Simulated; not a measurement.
# Rh7Nd2P2, PBE: a self-consistent calculation at fixed positions

Program: an electronic-structure code (development build), plane waves with its own PAW datasets. The cell is a stack of two films. It was generated, and needn't be a real material.

## Input

Lengths are in Å, energies in eV and positions fractional. Keys for the starting density, mixing and convergence are left out.

```yaml
crystal:
  lattice:
    - [3.504553, -0.020316, -0.015536]
    - [1.734681, 2.981787, -0.013464]
    - [-0.084767, -0.035888, 19.064637]
  atoms:
    - { symbol: Rh, position: [0.132624, 0.814383, 0.040084] }
    - { symbol: Rh, position: [0.817226, 0.465246, 0.108844] }
    - { symbol: Rh, position: [0.445298, 0.159863, 0.182964] }
    - { symbol: Rh, position: [0.120506, 0.804612, 0.252683] }
    - { symbol: Rh, position: [0.777818, 0.472108, 0.316194] }
    - { symbol: Nd, position: [0.563295, 0.797484, 0.905595] }
    - { symbol: Nd, position: [0.556224, 0.76551, 0.604135] }
    - { symbol: Rh, position: [0.25285, 0.435088, 0.461194] }
    - { symbol: Rh, position: [0.890295, 0.145602, 0.755943] }
    - { symbol: P, position: [0.90673, 0.127031, 0.453499] }
    - { symbol: P, position: [0.222176, 0.4677, 0.757783] }
kpoints:
  mp_grid: { grid: [6, 6, 1], shift: [0.0, 0.0, 0.0] }
magnetization:
  spin_polarized: false
scf:
  occupations: { method: fermi_dirac }
  lower_state_search: "off"
hamiltonian:
  pseudopotentials: { kind: paw }
  xc: pbe
basis:
  ecutwfc: 420
```

## Result

- Free energy: -60985.4651 eV per cell, -5544.1332 eV per atom (its zero depends on the PAW datasets)
- Energy extrapolated to zero smearing: -60984.7890 eV per cell
- Valence electrons: 157
- k-points at the start of the run: 20
- Spin: not polarised

Electrons near each atom are the smooth valence density's integral over a sphere (radii in Å: Rh 1.40, Nd 1.40, P 1.39). The spheres may overlap, only waves up to 11 Å⁻¹ are summed, and the values aren't ionic charges.

| Atom | Electrons |
|---|---|
| Rh 1 | 16.36 |
| Rh 2 | 16.71 |
| Rh 3 | 16.73 |
| Rh 4 | 16.90 |
| Rh 5 | 16.41 |
| Nd 6 | 11.58 |
| Nd 7 | 11.57 |
| Rh 8 | 17.29 |
| Rh 9 | 17.34 |
| P 10 | 6.43 |
| P 11 | 6.50 |

Long-wave Fourier components of the smooth valence density, as its integral over the cell times exp(-iG·r), in electrons:

| h k l | d, Å | Re | Im |
|---|---|---|---|
| 0 0 1 | 19.064 | 9.46 | -30.1 |
| 0 0 2 | 9.532 | -14.8 | -12.0 |
| 0 0 3 | 6.355 | -9.36 | -9.74 |
| 0 0 4 | 4.766 | 16.2 | -4.53 |
| 0 0 5 | 3.813 | -11.1 | -7.67 |
| 0 0 6 | 3.177 | -22.0 | 17.7 |
| 1 0 0 | 3.039 | 9.00 | 1.50 |
| 1 1 0 | 3.009 | 9.53 | -8.32 |
| 1 0 -1 | 3.004 | 11.3 | 7.92 |
| 1 0 1 | 2.999 | -2.63 | 0.59 |
| 0 1 0 | 2.992 | -8.67 | 4.92 |
| 1 1 -1 | 2.976 | 1.30 | -9.85 |
| 1 1 1 | 2.967 | 10.6 | -3.26 |
| 0 1 -1 | 2.957 | 10.9 | -4.93 |

This state isn't known to be the ground state.
